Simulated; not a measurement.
# Ag4F16Au4, a composed functional: a self-consistent calculation at fixed positions

Program: an electronic-structure code (development build), plane waves with its own PAW datasets. The cell is strained, with displaced atoms. It was generated, and needn't be a real material.

## Input

Lengths are in Å, energies in eV and positions fractional. Keys for the starting density, mixing and convergence are left out.

```yaml
crystal:
  lattice:
    - [-2.86506, 8.73906, 5.410792]
    - [5.826119, 0.023624, 0.013453]
    - [2.912307, 2.93664, -5.423434]
  atoms:
    - { symbol: Ag, position: [0.125918, 0.249738, 0.619304] }
    - { symbol: Ag, position: [0.625329, 0.257851, 0.120575] }
    - { symbol: Ag, position: [0.375076, 0.748539, 0.876198] }
    - { symbol: Ag, position: [0.877935, 0.746049, 0.37815] }
    - { symbol: F, position: [0.274306, 0.051275, 0.514554] }
    - { symbol: F, position: [0.771547, 0.047625, 0.010247] }
    - { symbol: F, position: [0.020628, 0.210885, 0.262389] }
    - { symbol: F, position: [0.521239, 0.204991, 0.764851] }
    - { symbol: F, position: [0.105527, 0.711225, 0.343605] }
    - { symbol: F, position: [0.607342, 0.710318, 0.846332] }
    - { symbol: F, position: [0.355896, 0.544231, 0.599466] }
    - { symbol: F, position: [0.856325, 0.551377, 0.094269] }
    - { symbol: F, position: [0.47497, 0.786383, 0.238109] }
    - { symbol: F, position: [0.975181, 0.791307, 0.733155] }
    - { symbol: F, position: [0.225558, 0.958847, 0.984939] }
    - { symbol: F, position: [0.726142, 0.959473, 0.484614] }
    - { symbol: F, position: [0.144998, 0.443817, 0.91037] }
    - { symbol: F, position: [0.646554, 0.455517, 0.407109] }
    - { symbol: F, position: [0.393114, 0.284879, 0.154788] }
    - { symbol: F, position: [0.891849, 0.280919, 0.659434] }
    - { symbol: Au, position: [0.247751, 0.99436, 0.249872] }
    - { symbol: Au, position: [0.751788, 0.997983, 0.748055] }
    - { symbol: Au, position: [0.001191, 0.501197, 0.002677] }
    - { symbol: Au, position: [0.496743, 0.502164, 0.493704] }
kpoints:
  mp_grid: { grid: [2, 4, 3], shift: [0.0, 0.0, 0.0] }
magnetization:
  spin_polarized: false
scf:
  occupations: { method: fermi_dirac }
  lower_state_search: "off"
hamiltonian:
  pseudopotentials: { kind: paw }
  xc:
    exchange: { pbe: { weight: 1.0, kappa: 0.452, mu: 0.2352 } }
    correlation: lyp
basis:
  ecutwfc: 420
```

## Result

- Free energy: -95805.1314 eV per cell, -3991.8805 eV per atom (its zero depends on the PAW datasets)
- Energy extrapolated to zero smearing: -95805.1311 eV per cell
- Valence electrons: 264
- k-points at the start of the run: 14
- Spin: not polarised

Electrons near each atom are the smooth valence density's integral over a sphere (radii in Å: Ag 1.40, F 0.96, Au 1.40). The spheres may overlap, only waves up to 11 Å⁻¹ are summed, and the values aren't ionic charges.

| Atom | Electrons |
|---|---|
| Ag 1 | 17.69 |
| Ag 2 | 17.69 |
| Ag 3 | 17.69 |
| Ag 4 | 17.69 |
| F 5 | 6.67 |
| F 6 | 6.69 |
| F 7 | 6.70 |
| F 8 | 6.66 |
| F 9 | 6.70 |
| F 10 | 6.69 |
| F 11 | 6.70 |
| F 12 | 6.69 |
| F 13 | 6.72 |
| F 14 | 6.67 |
| F 15 | 6.70 |
| F 16 | 6.71 |
| F 17 | 6.69 |
| F 18 | 6.68 |
| F 19 | 6.68 |
| F 20 | 6.72 |
| Au 21 | 18.41 |
| Au 22 | 18.52 |
| Au 23 | 18.40 |
| Au 24 | 18.43 |

Long-wave Fourier components of the smooth valence density, as the integral over the cell of the density times exp(-iG·r), in electrons:

| h k l | d, Å | Re | Im |
|---|---|---|---|
| 1 0 0 | 10.273 | 0.61 | -0.59 |
| 0 0 1 | 6.157 | -0.04 | -0.60 |
| 1 0 -1 | 5.427 | 4.73 | 0.78 |
| 1 0 1 | 5.146 | -1.70 | -0.21 |
| 0 1 0 | 5.143 | -0.44 | 0.15 |
| 2 0 0 | 5.136 | -0.17 | 0.84 |
| 1 -1 -1 | 5.123 | 0.43 | -1.40 |
| 0 1 1 | 5.081 | -0.02 | 1.82 |
| 1 -1 0 | 5.059 | 1.03 | -0.25 |
| 1 1 0 | 4.245 | 0.71 | -0.13 |
| 2 -1 -1 | 4.210 | 0.25 | 1.06 |
| 1 1 1 | 4.141 | -21.1 | -1.36 |
| 2 -1 0 | 4.107 | -20.1 | -1.25 |
| 2 0 -1 | 4.066 | 1.13 | 0.44 |

This state isn't known to be the ground state.
